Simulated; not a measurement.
# Cu2ZnSnS4, r2SCAN with spin-orbit coupling: a self-consistent calculation at fixed positions

Program: an electronic-structure code (development build), plane waves with its own PAW datasets. The cell is strained, with displaced atoms. It was generated, and needn't be a real material.

## Input

Lengths are in Å, energies in eV and positions fractional. Keys for the starting density, mixing and convergence are left out.

```yaml
crystal:
  lattice:
    - [-0.071855, 5.132, -0.076931]
    - [5.434079, -0.071855, 0.025691]
    - [2.655466, 2.60687, -5.587927]
  atoms:
    - { symbol: Cu, position: [0.989014, 0.020681, 0.994164] }
    - { symbol: Cu, position: [0.756936, 0.262928, 0.492152] }
    - { symbol: Zn, position: [0.274765, 0.739953, 0.498828] }
    - { symbol: Sn, position: [0.488464, 0.494894, 0.003703] }
    - { symbol: S, position: [0.370907, 0.864939, 0.765327] }
    - { symbol: S, position: [0.133693, 0.121805, 0.257638] }
    - { symbol: S, position: [0.868792, 0.378076, 0.743793] }
    - { symbol: S, position: [0.632088, 0.603419, 0.269723] }
kpoints:
  mp_grid: { grid: [4, 4, 3], shift: [0.5, 0.5, 0.0] }
magnetization:
  noncollinear: true
  spin_orbit: true
scf:
  occupations: { method: methfessel_paxton, width: 0.0106 }
hamiltonian:
  pseudopotentials: { kind: paw_fr }
  xc: r2scan
total_charge: 1
basis:
  ecutwfc: 500
```

## Result

- Free energy: -26244.7941 eV per cell, -3280.5993 eV per atom (its zero depends on the PAW datasets)
- Energy extrapolated to zero smearing: -26244.7941 eV per cell
- Valence electrons: 87
- k-points at the start of the run: 24
- Spin: spinor wavefunctions, with every site's spin moment under 0.01 μB

Electrons near each atom are the smooth valence density's integral over a sphere (radii in Å: Cu 1.40, Zn 1.40, Sn 1.40, S 1.32). The spheres may overlap, only waves up to 11 Å⁻¹ are summed, and the values aren't ionic charges.

| Atom | Electrons |
|---|---|
| Cu 1 | 18.45 |
| Cu 2 | 18.70 |
| Zn 3 | 11.39 |
| Sn 4 | 12.54 |
| S 5 | 5.43 |
| S 6 | 5.49 |
| S 7 | 5.47 |
| S 8 | 5.49 |

Long-wave Fourier components of the smooth valence density, as its integral over the cell times exp(-iG·r), in electrons:

| h k l | d, Å | Re | Im |
|---|---|---|---|
| 0 0 1 | 5.560 | 0.40 | -0.54 |
| 0 1 0 | 4.898 | 3.32 | -9.40 |
| 0 1 1 | 4.864 | 7.29 | 5.38 |
| 1 0 1 | 4.709 | 7.33 | -6.27 |
| 1 0 0 | 4.608 | 5.22 | 7.20 |
| 1 -1 0 | 3.781 | 0.01 | 3.98 |
| 1 1 1 | 3.680 | 0.14 | 2.95 |
| 1 -1 1 | 3.167 | 44.8 | -8.21 |
| 1 1 2 | 3.090 | 47.0 | 10.6 |
| 1 -1 -1 | 3.088 | 45.8 | 11.8 |
| 0 1 -1 | 3.075 | 9.61 | 3.33 |
| 0 1 2 | 3.050 | 5.67 | -6.63 |
| 1 1 0 | 3.048 | 46.1 | -13.4 |
| 1 0 2 | 3.046 | 4.56 | 7.33 |

A later search on this cell and these settings reached a lower state, so the state above isn't the ground state.
